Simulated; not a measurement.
# YGe2Si2, r2SCAN: a self-consistent calculation at fixed positions

Program: an electronic-structure code (development build), plane waves with its own PAW datasets. The cell is a known structure type with other elements put in, then strained and with its atoms displaced. It was generated, and needn't be a real material.

## Input

Lengths are in Å, energies in eV and positions fractional. Keys for the starting density, mixing and convergence are left out.

```yaml
crystal:
  lattice:
    - [-0.088347, 4.298025, -0.091307]
    - [4.001865, -0.088347, -0.02806]
    - [1.991071, 2.216493, -5.296105]
  atoms:
    - { symbol: "Y", position: [0.013493, 0.956964, 0.978717] }
    - { symbol: Ge, position: [0.719942, 0.266187, 0.52601] }
    - { symbol: Ge, position: [0.254415, 0.727525, 0.493547] }
    - { symbol: Si, position: [0.395533, 0.328727, 0.261347] }
    - { symbol: Si, position: [0.655088, 0.620812, 0.710169] }
kpoints:
  mp_grid: { grid: [5, 5, 4], shift: [0.0, 0.5, 0.0] }
magnetization:
  spin_polarized: false
scf:
  occupations: { method: methfessel_paxton, width: 0.0128 }
  lower_state_search: "off"
hamiltonian:
  pseudopotentials: { kind: paw }
  xc: r2scan
basis:
  ecutwfc: 500
```

## Result

- Free energy: -13741.4710 eV per cell, -2748.2942 eV per atom (its zero depends on the PAW datasets)
- Energy extrapolated to zero smearing: -13741.4709 eV per cell
- Valence electrons: 47
- k-points at the start of the run: 51
- Spin: not polarised

Electrons near each atom are the smooth valence density's integral over a sphere (radii in Å: Y 1.40, Ge 1.40, Si 1.40). The spheres may overlap, only waves up to 11 Å⁻¹ are summed, and the values aren't ionic charges.

| Atom | Electrons |
|---|---|
| Y 1 | 8.80 |
| Ge 2 | 13.54 |
| Ge 3 | 13.43 |
| Si 4 | 3.57 |
| Si 5 | 3.95 |

Long-wave Fourier components of the smooth valence density, as its integral over the cell times exp(-iG·r), in electrons:

| h k l | d, Å | Re | Im |
|---|---|---|---|
| 0 0 1 | 5.232 | -16.9 | 2.52 |
| 1 0 1 | 4.032 | 4.61 | 0.51 |
| 1 0 0 | 3.912 | 1.71 | -0.32 |
| 0 1 1 | 3.754 | 8.33 | 1.76 |
| 0 1 0 | 3.717 | 1.39 | 1.33 |
| 1 -1 0 | 2.991 | -11.9 | -3.67 |
| 1 1 1 | 2.865 | -12.3 | 0.99 |
| 1 0 2 | 2.766 | 7.93 | 0.83 |
| 1 0 -1 | 2.652 | 9.19 | -0.73 |
| 0 1 2 | 2.648 | -0.83 | 3.31 |
| 1 -1 1 | 2.618 | 21.6 | -0.83 |
| 0 0 2 | 2.616 | 20.3 | -1.23 |
| 0 1 -1 | 2.610 | 5.81 | 0.71 |
| 1 -1 -1 | 2.576 | 20.2 | 0.09 |

This state isn't known to be the ground state.
